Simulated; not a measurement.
# Li2ZrAuO6, PBE: a self-consistent calculation at fixed positions

Program: an electronic-structure code (development build), plane waves with its own PAW datasets. The cell is a known structure type with other elements put in, at an estimated volume. It was generated, and needn't be a real material.

## Input

Lengths are in Å, energies in eV and positions fractional. Keys for the starting density, mixing and convergence are left out.

```yaml
crystal:
  lattice:
    - [4.895554, 0.0, 0.0]
    - [-2.447777, 4.23968, 0.0]
    - [-2.447777, 1.413227, 4.36896]
  atoms:
    - { symbol: Li, position: [0.29, 0.71, 0.87] }
    - { symbol: Li, position: [0.76, 0.24, 0.28] }
    - { symbol: Zr, position: [0.993, 0.007, 0.979] }
    - { symbol: Au, position: [0.5, 0.5, 0.5] }
    - { symbol: O, position: [0.126, 0.278, 0.231] }
    - { symbol: O, position: [0.722, 0.617, 0.231] }
    - { symbol: O, position: [0.383, 0.874, 0.231] }
    - { symbol: O, position: [0.228, 0.386, 0.728] }
    - { symbol: O, position: [0.614, 0.114, 0.728] }
    - { symbol: O, position: [0.886, 0.772, 0.728] }
kpoints:
  mp_grid: { grid: [5, 5, 4], shift: [0.0, 0.0, 0.0] }
magnetization:
  spin_polarized: false
scf:
  occupations: { method: fermi_dirac }
  lower_state_search: "off"
hamiltonian:
  pseudopotentials: { kind: paw }
  xc: pbe
basis:
  ecutwfc: 420
```

## Result

- Free energy: -21143.5736 eV per cell, -2114.3574 eV per atom (its zero depends on the PAW datasets)
- Energy extrapolated to zero smearing: -21143.4944 eV per cell
- Valence electrons: 73
- k-points at the start of the run: 51
- Spin: not polarised

Electrons near each atom are the smooth valence density's integral over a sphere (radii in Å: Li 1.40, Zr 1.40, Au 1.40, O 0.95). The spheres may overlap, only waves up to 11 Å⁻¹ are summed, and the values aren't ionic charges.

| Atom | Electrons |
|---|---|
| Li 1 | 4.20 |
| Li 2 | 4.21 |
| Zr 3 | 11.80 |
| Au 4 | 19.32 |
| O 5 | 5.84 |
| O 6 | 5.84 |
| O 7 | 5.84 |
| O 8 | 5.86 |
| O 9 | 5.86 |
| O 10 | 5.86 |

Long-wave Fourier components of the smooth valence density, as its integral over the cell times exp(-iG·r), in electrons:

| h k l | d, Å | Re | Im |
|---|---|---|---|
| 0 0 1 | 4.369 | -5.52 | 0.46 |
| 0 1 0 | 4.034 | -6.91 | 0.01 |
| 1 0 0 | 4.034 | -6.91 | -0.01 |
| 1 -1 -1 | 4.034 | -6.91 | 0.01 |
| 0 1 1 | 3.560 | 19.3 | 4.04 |
| 1 0 -1 | 3.560 | 19.3 | -4.04 |
| 1 -1 0 | 3.560 | 19.3 | 4.04 |
| 1 0 1 | 2.593 | 14.3 | -0.03 |
| 0 1 -1 | 2.593 | 14.3 | 0.03 |
| 1 -1 -2 | 2.593 | 14.3 | 0.03 |
| 1 1 0 | 2.448 | 6.33 | 0.28 |
| 1 -2 -1 | 2.448 | 6.33 | 0.28 |
| 2 -1 -1 | 2.448 | 6.33 | -0.28 |
| 1 0 -2 | 2.230 | -5.16 | -1.74 |

This state isn't known to be the ground state.
